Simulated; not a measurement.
# Ru2TbSi2, a composed functional: a self-consistent calculation at fixed positions

Program: an electronic-structure code (development build), plane waves with its own PAW datasets. The cell is strained, with displaced atoms. It was generated, and needn't be a real material.

## Input

Lengths are in Å, energies in eV and positions fractional. Keys for the starting density, mixing and convergence are left out.

```yaml
crystal:
  lattice:
    - [-0.004564, 4.135144, 0.027554]
    - [4.094878, -0.004564, 0.017487]
    - [2.025017, 2.033557, -4.820512]
  atoms:
    - { symbol: Ru, position: [0.720609, 0.228289, 0.519156] }
    - { symbol: Ru, position: [0.25555, 0.756608, 0.487129] }
    - { symbol: Tb, position: [0.023267, 0.009408, 0.979271] }
    - { symbol: Si, position: [0.373826, 0.35607, 0.269238] }
    - { symbol: Si, position: [0.641738, 0.593399, 0.737323] }
kpoints:
  mp_grid: { grid: [5, 5, 4], shift: [0.5, 0.5, 0.5] }
magnetization:
  spin_polarized: false
scf:
  occupations: { method: gaussian, width: 0.2955 }
  lower_state_search: "off"
hamiltonian:
  pseudopotentials: { kind: paw }
  xc:
    exchange: { pbe: { weight: 1.0, kappa: 1.159, mu: 0.1928 } }
    correlation: lyp
basis:
  ecutwfc: 420
```

## Result

- Free energy: -22894.9077 eV per cell, -4578.9815 eV per atom (its zero depends on the PAW datasets)
- Energy extrapolated to zero smearing: -22894.3757 eV per cell
- Valence electrons: 59
- k-points at the start of the run: 50
- Spin: not polarised

Electrons near each atom are the smooth valence density's integral over a sphere (radii in Å: Ru 1.40, Tb 1.40, Si 1.40). The spheres may overlap, only waves up to 11 Å⁻¹ are summed, and the values aren't ionic charges.

| Atom | Electrons |
|---|---|
| Ru 1 | 15.62 |
| Ru 2 | 15.58 |
| Tb 3 | 16.90 |
| Si 4 | 4.11 |
| Si 5 | 4.13 |

Long-wave Fourier components of the smooth valence density, as its integral over the cell times exp(-iG·r), in electrons:

| h k l | d, Å | Re | Im |
|---|---|---|---|
| 0 0 1 | 4.843 | -11.4 | 2.52 |
| 1 0 0 | 3.821 | 8.45 | -2.07 |
| 1 0 1 | 3.785 | 11.3 | -0.04 |
| 0 1 0 | 3.783 | 13.0 | -1.15 |
| 0 1 1 | 3.760 | 11.6 | 0.66 |
| 1 -1 0 | 2.913 | -5.55 | -2.00 |
| 1 1 1 | 2.906 | -5.31 | -2.60 |
| 1 0 -1 | 2.561 | 14.3 | -2.47 |
| 0 1 -1 | 2.546 | 7.82 | -1.92 |
| 1 0 2 | 2.529 | 12.5 | 1.11 |
| 0 1 2 | 2.525 | 9.07 | 2.12 |
| 1 1 0 | 2.509 | 25.3 | -0.11 |
| 1 -1 -1 | 2.500 | 25.3 | -1.30 |
| 1 -1 1 | 2.493 | 25.7 | 0.58 |

This state isn't known to be the ground state.
